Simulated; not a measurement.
# Cr4S8In2, PBE: a self-consistent calculation at fixed positions

Program: an electronic-structure code (development build), plane waves with its own PAW datasets. The cell is a known structure type with other elements put in, at an estimated volume. It was generated, and needn't be a real material.

## Input

Lengths are in Å, energies in eV and positions fractional. Keys for the starting density, mixing and convergence are left out.

```yaml
crystal:
  lattice:
    - [0.0, 5.103368, 5.103368]
    - [5.103368, 0.0, 5.103368]
    - [5.103368, 5.103368, 0.0]
  atoms:
    - { symbol: Cr, position: [0.625, 0.625, 0.625] }
    - { symbol: Cr, position: [0.125, 0.625, 0.625] }
    - { symbol: Cr, position: [0.625, 0.625, 0.125] }
    - { symbol: Cr, position: [0.625, 0.125, 0.625] }
    - { symbol: S, position: [0.3893, 0.3893, 0.3893] }
    - { symbol: S, position: [0.4179, 0.8607, 0.8607] }
    - { symbol: S, position: [0.3893, 0.3893, 0.8321] }
    - { symbol: S, position: [0.8607, 0.4179, 0.8607] }
    - { symbol: S, position: [0.8321, 0.3893, 0.3893] }
    - { symbol: S, position: [0.8607, 0.8607, 0.8607] }
    - { symbol: S, position: [0.3893, 0.8321, 0.3893] }
    - { symbol: S, position: [0.8607, 0.8607, 0.4179] }
    - { symbol: In, position: [0.0, 0.0, 0.0] }
    - { symbol: In, position: [0.25, 0.25, 0.25] }
kpoints:
  mp_grid: { grid: [3, 3, 3], shift: [0.0, 0.0, 0.0] }
magnetization:
  spin_polarized: false
scf:
  occupations: { method: fermi_dirac }
  lower_state_search: "off"
hamiltonian:
  pseudopotentials: { kind: paw }
  xc: pbe
basis:
  ecutwfc: 420
```

## Result

- Free energy: -31927.9439 eV per cell, -2280.5674 eV per atom (its zero depends on the PAW datasets)
- Energy extrapolated to zero smearing: -31927.5103 eV per cell
- Valence electrons: 130
- k-points at the start of the run: 4
- Spin: not polarised

Electrons near each atom are the smooth valence density's integral over a sphere (radii in Å: Cr 1.40, S 1.32, In 1.40). The spheres may overlap, only waves up to 11 Å⁻¹ are summed, and the values aren't ionic charges.

| Atom | Electrons |
|---|---|
| Cr 1 | 13.44 |
| Cr 2 | 13.44 |
| Cr 3 | 13.44 |
| Cr 4 | 13.44 |
| S 5 | 5.45 |
| S 6 | 5.45 |
| S 7 | 5.45 |
| S 8 | 5.45 |
| S 9 | 5.45 |
| S 10 | 5.45 |
| S 11 | 5.45 |
| S 12 | 5.45 |
| In 13 | 11.60 |
| In 14 | 11.60 |

Long-wave Fourier components of the smooth valence density, as its integral over the cell times exp(-iG·r), in electrons:

| h k l | d, Å | Re | Im |
|---|---|---|---|
| 0 0 1 | 5.893 | -10.3 | 10.3 |
| 0 1 0 | 5.893 | -10.3 | 10.3 |
| 1 0 0 | 5.893 | -10.3 | 10.3 |
| 1 1 1 | 5.893 | -10.3 | -10.3 |
| 0 1 -1 | 3.609 | 18.0 | 0.00 |
| 1 0 -1 | 3.609 | 18.0 | 0.00 |
| 1 1 2 | 3.609 | 18.0 | 0.00 |
| 1 2 1 | 3.609 | 18.0 | 0.00 |
| 1 -1 0 | 3.609 | 18.0 | 0.00 |
| 2 1 1 | 3.609 | 18.0 | 0.00 |
| 0 1 2 | 3.077 | 20.5 | 20.5 |
| 0 2 1 | 3.077 | 20.5 | 20.5 |
| 1 0 2 | 3.077 | 20.5 | 20.5 |
| 1 1 -1 | 3.077 | 20.5 | -20.5 |

This state isn't known to be the ground state.
